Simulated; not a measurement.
# O8Fe4Mn2, PBE: a self-consistent calculation at fixed positions

Program: an electronic-structure code (development build), plane waves with its own PAW datasets. The cell matches entry 1528316 of the Crystallography Open Database, at 1.004 times its volume per atom.

## Input

Lengths are in Å, energies in eV and positions fractional. Keys for the starting density, mixing and convergence are left out.

```yaml
crystal:
  lattice:
    - [0.0, 4.255221, 4.255221]
    - [4.255221, 0.0, 4.255221]
    - [4.255221, 4.255221, 0.0]
  atoms:
    - { symbol: O, position: [0.2639, 0.2639, 0.2639] }
    - { symbol: O, position: [0.2917, 0.7361, 0.7361] }
    - { symbol: O, position: [0.2639, 0.2639, 0.7083] }
    - { symbol: O, position: [0.7361, 0.2917, 0.7361] }
    - { symbol: O, position: [0.7083, 0.2639, 0.2639] }
    - { symbol: O, position: [0.7361, 0.7361, 0.7361] }
    - { symbol: O, position: [0.2639, 0.7083, 0.2639] }
    - { symbol: O, position: [0.7361, 0.7361, 0.2917] }
    - { symbol: Fe, position: [0.5, 0.5, 0.5] }
    - { symbol: Fe, position: [0.0, 0.5, 0.5] }
    - { symbol: Fe, position: [0.5, 0.5, 0.0] }
    - { symbol: Fe, position: [0.5, 0.0, 0.5] }
    - { symbol: Mn, position: [0.125, 0.125, 0.125] }
    - { symbol: Mn, position: [0.875, 0.875, 0.875] }
kpoints:
  mp_grid: { grid: [4, 4, 4], shift: [0.0, 0.0, 0.0] }
magnetization:
  spin_polarized: false
scf:
  occupations: { method: fermi_dirac }
  lower_state_search: "off"
hamiltonian:
  pseudopotentials: { kind: paw }
  xc: pbe
basis:
  ecutwfc: 420
```

## Result

- Free energy: -30251.5235 eV per cell, -2160.8231 eV per atom (its zero depends on the PAW datasets)
- Energy extrapolated to zero smearing: -30251.1201 eV per cell
- Valence electrons: 142
- k-points at the start of the run: 8
- Spin: not polarised

Electrons near each atom are the smooth valence density's integral over a sphere (radii in Å: O 0.95, Fe 1.40, Mn 1.40). The spheres may overlap, only waves up to 11 Å⁻¹ are summed, and the values aren't ionic charges.

| Atom | Electrons |
|---|---|
| O 1 | 5.62 |
| O 2 | 5.62 |
| O 3 | 5.62 |
| O 4 | 5.62 |
| O 5 | 5.62 |
| O 6 | 5.62 |
| O 7 | 5.62 |
| O 8 | 5.62 |
| Fe 9 | 16.13 |
| Fe 10 | 16.13 |
| Fe 11 | 16.13 |
| Fe 12 | 16.13 |
| Mn 13 | 14.37 |
| Mn 14 | 14.37 |

Long-wave Fourier components of the smooth valence density, as its integral over the cell times exp(-iG·r), in electrons:

| h k l | d, Å | Re | Im |
|---|---|---|---|
| 0 0 1 | 4.913 | -15.2 | 0.00 |
| 0 1 0 | 4.913 | -15.2 | 0.00 |
| 1 0 0 | 4.913 | -15.2 | 0.00 |
| 1 1 1 | 4.913 | 15.2 | 0.00 |
| 0 1 -1 | 3.009 | 21.7 | 0.00 |
| 1 0 -1 | 3.009 | 21.7 | 0.00 |
| 1 1 2 | 3.009 | -21.7 | 0.00 |
| 1 2 1 | 3.009 | -21.7 | 0.00 |
| 1 -1 0 | 3.009 | 21.7 | 0.00 |
| 2 1 1 | 3.009 | -21.7 | 0.00 |
| 0 1 2 | 2.566 | -32.5 | 0.00 |
| 0 2 1 | 2.566 | -32.5 | 0.00 |
| 1 0 2 | 2.566 | -32.5 | 0.00 |
| 1 1 -1 | 2.566 | 32.5 | 0.00 |

This state isn't known to be the ground state.
